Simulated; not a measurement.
# Rb3Cl9Mn3, a composed functional: a self-consistent calculation at fixed positions

Program: an electronic-structure code (development build), plane waves with its own PAW datasets. The cell is a known structure type with other elements put in, then strained and with its atoms displaced. It was generated, and needn't be a real material.

## Input

Lengths are in Å, energies in eV and positions fractional. Keys for the starting density, mixing and convergence are left out.

```yaml
crystal:
  lattice:
    - [3.51658, 6.089703, 0.23186]
    - [-3.840932, 6.276967, 0.072768]
    - [0.306834, -3.902541, 8.751756]
  atoms:
    - { symbol: Rb, position: [0.201072, 0.212673, 0.639241] }
    - { symbol: Rb, position: [0.80612, 0.745687, 0.346349] }
    - { symbol: Cl, position: [0.75094, 0.249804, 0.680322] }
    - { symbol: Cl, position: [0.644127, 0.721611, 0.662552] }
    - { symbol: Cl, position: [0.258095, 0.69625, 0.695511] }
    - { symbol: Cl, position: [0.284031, 0.751364, 0.321201] }
    - { symbol: Cl, position: [0.74862, 0.337592, 0.343316] }
    - { symbol: Cl, position: [0.255151, 0.258584, 0.307105] }
    - { symbol: Rb, position: [0.002681, 0.986989, 0.990945] }
    - { symbol: Mn, position: [0.357202, 0.375743, 0.118491] }
    - { symbol: Mn, position: [0.611386, 0.579423, 0.828354] }
    - { symbol: Mn, position: [0.531697, 0.481719, 0.505718] }
    - { symbol: Cl, position: [0.524438, 0.520952, 0.004223] }
    - { symbol: Cl, position: [0.029338, 0.473171, 0.994121] }
    - { symbol: Cl, position: [0.45896, 0.043235, 0.003531] }
kpoints:
  mp_grid: { grid: [3, 3, 2], shift: [0.0, 0.0, 0.5] }
magnetization:
  spin_polarized: false
scf:
  occupations: { method: cold, width: 0.0575 }
  lower_state_search: "off"
hamiltonian:
  pseudopotentials: { kind: paw }
  xc: { exchange: r2scan, correlation: pbesol }
basis:
  ecutwfc: 500
```

## Result

- Free energy: -31373.7445 eV per cell, -2091.5830 eV per atom (its zero depends on the PAW datasets)
- Energy extrapolated to zero smearing: -31373.7394 eV per cell
- Valence electrons: 135
- k-points at the start of the run: 9
- Spin: not polarised

Electrons near each atom are the smooth valence density's integral over a sphere (radii in Å: Rb 1.40, Cl 1.28, Mn 1.40). The spheres may overlap, only waves up to 11 Å⁻¹ are summed, and the values aren't ionic charges.

| Atom | Electrons |
|---|---|
| Rb 1 | 7.45 |
| Rb 2 | 7.45 |
| Cl 3 | 6.33 |
| Cl 4 | 6.41 |
| Cl 5 | 6.30 |
| Cl 6 | 6.23 |
| Cl 7 | 6.35 |
| Cl 8 | 6.22 |
| Rb 9 | 7.44 |
| Mn 10 | 14.42 |
| Mn 11 | 14.59 |
| Mn 12 | 14.49 |
| Cl 13 | 6.34 |
| Cl 14 | 6.35 |
| Cl 15 | 6.34 |

Long-wave Fourier components of the smooth valence density, as the integral over the cell of the density times exp(-iG·r), in electrons:

| h k l | d, Å | Re | Im |
|---|---|---|---|
| 0 0 1 | 8.838 | 3.74 | 3.41 |
| 0 1 0 | 6.261 | -38.9 | -5.21 |
| 1 0 0 | 6.095 | -31.3 | -2.44 |
| 1 1 -1 | 5.944 | -32.7 | -1.34 |
| 0 1 -1 | 5.842 | 14.0 | -0.61 |
| 1 1 0 | 5.707 | 17.3 | -9.31 |
| 1 0 -1 | 5.460 | 16.8 | -3.74 |
| 1 0 1 | 4.668 | -10.2 | -13.5 |
| 0 1 1 | 4.597 | -6.40 | -5.79 |
| 0 0 2 | 4.419 | 5.83 | -2.16 |
| 1 1 -2 | 4.406 | -10.6 | 2.58 |
| 0 1 -2 | 4.128 | 13.9 | -6.56 |
| 1 1 1 | 4.128 | 12.0 | 16.7 |
| 1 0 -2 | 3.899 | 13.8 | -5.38 |

This state isn't known to be the ground state. Spin polarisation was switched off, and a magnetic state may lie much lower.
